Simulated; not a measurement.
# Tb4C2Mn2, RPBE: a self-consistent calculation at fixed positions

Program: an electronic-structure code (development build), plane waves with its own PAW datasets. The cell is a known structure type with other elements put in, then strained and with its atoms displaced. It was generated, and needn't be a real material.

## Input

Lengths are in Å, energies in eV and positions fractional. Keys for the starting density, mixing and convergence are left out.

```yaml
crystal:
  lattice:
    - [1.810183, 3.12094, -0.001496]
    - [-1.794284, 3.111761, -0.000894]
    - [-0.002146, -0.00492, 12.852379]
  atoms:
    - { symbol: Tb, position: [0.341644, 0.33112, 0.098415] }
    - { symbol: Tb, position: [0.651734, 0.640413, 0.593821] }
    - { symbol: Tb, position: [0.357174, 0.309698, 0.396587] }
    - { symbol: Tb, position: [0.660317, 0.628369, 0.895239] }
    - { symbol: C, position: [0.018322, 0.999116, 0.004375] }
    - { symbol: C, position: [0.961457, 0.006994, 0.498061] }
    - { symbol: Mn, position: [0.656658, 0.703673, 0.252919] }
    - { symbol: Mn, position: [0.346286, 0.314132, 0.755132] }
kpoints:
  mp_grid: { grid: [6, 6, 2], shift: [0.5, 0.5, 0.0] }
magnetization:
  spin_polarized: false
scf:
  occupations: { method: fermi_dirac }
  lower_state_search: "off"
hamiltonian:
  pseudopotentials: { kind: paw }
  xc: rpbe
basis:
  ecutwfc: 420
```

## Result

- Free energy: -48106.4460 eV per cell, -6013.3057 eV per atom (its zero depends on the PAW datasets)
- Energy extrapolated to zero smearing: -48105.1076 eV per cell
- Valence electrons: 114
- k-points at the start of the run: 36
- Spin: not polarised

Electrons near each atom are the smooth valence density's integral over a sphere (radii in Å: Tb 1.40, C 1.06, Mn 1.40). The spheres may overlap, only waves up to 11 Å⁻¹ are summed, and the values aren't ionic charges.

| Atom | Electrons |
|---|---|
| Tb 1 | 17.10 |
| Tb 2 | 17.09 |
| Tb 3 | 17.15 |
| Tb 4 | 17.11 |
| C 5 | 3.69 |
| C 6 | 3.73 |
| Mn 7 | 14.31 |
| Mn 8 | 14.30 |

Long-wave Fourier components of the smooth valence density, as its integral over the cell times exp(-iG·r), in electrons:

| h k l | d, Å | Re | Im |
|---|---|---|---|
| 0 0 1 | 12.852 | -0.19 | -0.47 |
| 0 0 2 | 6.426 | 0.40 | 2.34 |
| 0 0 3 | 4.284 | -2.10 | -0.20 |
| 0 0 4 | 3.213 | -12.6 | -6.34 |
| 1 0 0 | 3.127 | -34.3 | 0.94 |
| 1 1 0 | 3.116 | -25.0 | -1.18 |
| 0 1 0 | 3.113 | -28.2 | -3.43 |
| 1 0 -1 | 3.039 | 6.63 | -2.46 |
| 1 0 1 | 3.038 | -4.07 | -1.93 |
| 1 1 -1 | 3.029 | -8.04 | -3.89 |
| 1 1 1 | 3.028 | 9.02 | 4.72 |
| 0 1 -1 | 3.026 | 1.56 | 3.56 |
| 0 1 1 | 3.026 | -4.67 | -5.26 |
| 1 0 -2 | 2.813 | 8.81 | 2.04 |

This state isn't known to be the ground state.
